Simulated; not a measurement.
# Li7Cl8, r2SCAN: a self-consistent calculation at fixed positions

Program: an electronic-structure code (development build), plane waves with its own PAW datasets. The cell is a crystal's, with a point defect. It was generated, and needn't be a real material.

## Input

Lengths are in Å, energies in eV and positions fractional. Keys for the starting density, mixing and convergence are left out.

```yaml
crystal:
  lattice:
    - [0.0, 5.21601343, 5.21601343]
    - [5.21601343, 0.0, 5.21601343]
    - [5.21601343, 5.21601343, 0.0]
  atoms:
    - { symbol: Li, position: [0.0, 0.0, 0.5] }
    - { symbol: Li, position: [0.0, 0.5, 0.0] }
    - { symbol: Li, position: [0.0, 0.5, 0.5] }
    - { symbol: Li, position: [0.5, 0.0, 0.0] }
    - { symbol: Li, position: [0.5, 0.0, 0.5] }
    - { symbol: Li, position: [0.5, 0.5, 0.0] }
    - { symbol: Li, position: [0.5, 0.5, 0.5] }
    - { symbol: Cl, position: [0.25, 0.25, 0.25] }
    - { symbol: Cl, position: [0.263403649, 0.263403649, 0.736596351], spin: 0.1667 }
    - { symbol: Cl, position: [0.263403649, 0.736596351, 0.263403649], spin: 0.1667 }
    - { symbol: Cl, position: [0.263403649, 0.736596351, 0.736596351], spin: 0.1667 }
    - { symbol: Cl, position: [0.736596351, 0.263403649, 0.263403649], spin: 0.1667 }
    - { symbol: Cl, position: [0.736596351, 0.263403649, 0.736596351], spin: 0.1667 }
    - { symbol: Cl, position: [0.736596351, 0.736596351, 0.263403649], spin: 0.1667 }
    - { symbol: Cl, position: [0.75, 0.75, 0.75] }
kpoints:
  mp_grid: { grid: [3, 3, 3], shift: [0.0, 0.0, 0.0] }
magnetization:
  spin_polarized: true
scf:
  occupations: { method: fermi_dirac, width: 0.0407 }
hamiltonian:
  pseudopotentials: { kind: paw }
  xc: r2scan
basis:
  ecutwfc: 500
```

## Result

- Free energy: -10131.7991 eV per cell, -675.4533 eV per atom (its zero depends on the PAW datasets)
- Energy extrapolated to zero smearing: -10131.7704 eV per cell
- Valence electrons: 77
- k-points at the start of the run: 4
- Spin: collinear
- Total spin moment of the cell: about 1.0 μB

Electrons near each atom are the smooth valence density's integral over a sphere (radii in Å: Li 1.40, Cl 1.28). The spheres may overlap, only waves up to 11 Å⁻¹ are summed, and the values aren't ionic charges. The spin moments are the program's own, from other spheres that don't overlap.

| Atom | Electrons | Spin moment, μB |
|---|---|---|
| Li 1 | 2.55 | 0.00 |
| Li 2 | 2.55 | 0.00 |
| Li 3 | 2.55 | 0.00 |
| Li 4 | 2.55 | 0.00 |
| Li 5 | 2.55 | 0.00 |
| Li 6 | 2.55 | 0.00 |
| Li 7 | 2.89 | 0.00 |
| Cl 8 | 6.25 | 0.03 |
| Cl 9 | 6.21 | 0.12 |
| Cl 10 | 6.21 | 0.12 |
| Cl 11 | 6.21 | 0.12 |
| Cl 12 | 6.21 | 0.12 |
| Cl 13 | 6.21 | 0.12 |
| Cl 14 | 6.21 | 0.12 |
| Cl 15 | 6.25 | 0.03 |

Long-wave Fourier components of the smooth valence density, as its integral over the cell times exp(-iG·r), in electrons:

| h k l | d, Å | Re | Im |
|---|---|---|---|
| 0 0 1 | 6.023 | -5.45 | 0.00 |
| 0 1 0 | 6.023 | -5.45 | 0.00 |
| 1 0 0 | 6.023 | -5.45 | 0.00 |
| 1 1 1 | 6.023 | -5.45 | 0.00 |
| 0 1 1 | 5.216 | -2.07 | 0.00 |
| 1 0 1 | 5.216 | -2.07 | 0.00 |
| 1 1 0 | 5.216 | -2.07 | 0.00 |
| 0 1 -1 | 3.688 | -1.64 | 0.00 |
| 1 0 -1 | 3.688 | -1.64 | 0.00 |
| 1 1 2 | 3.688 | -1.64 | 0.00 |
| 1 -1 0 | 3.688 | -1.64 | 0.00 |
| 1 2 1 | 3.688 | -1.64 | 0.00 |
| 2 1 1 | 3.688 | -1.64 | 0.00 |
| 0 1 2 | 3.145 | -1.22 | 0.00 |

This state isn't known to be the ground state.
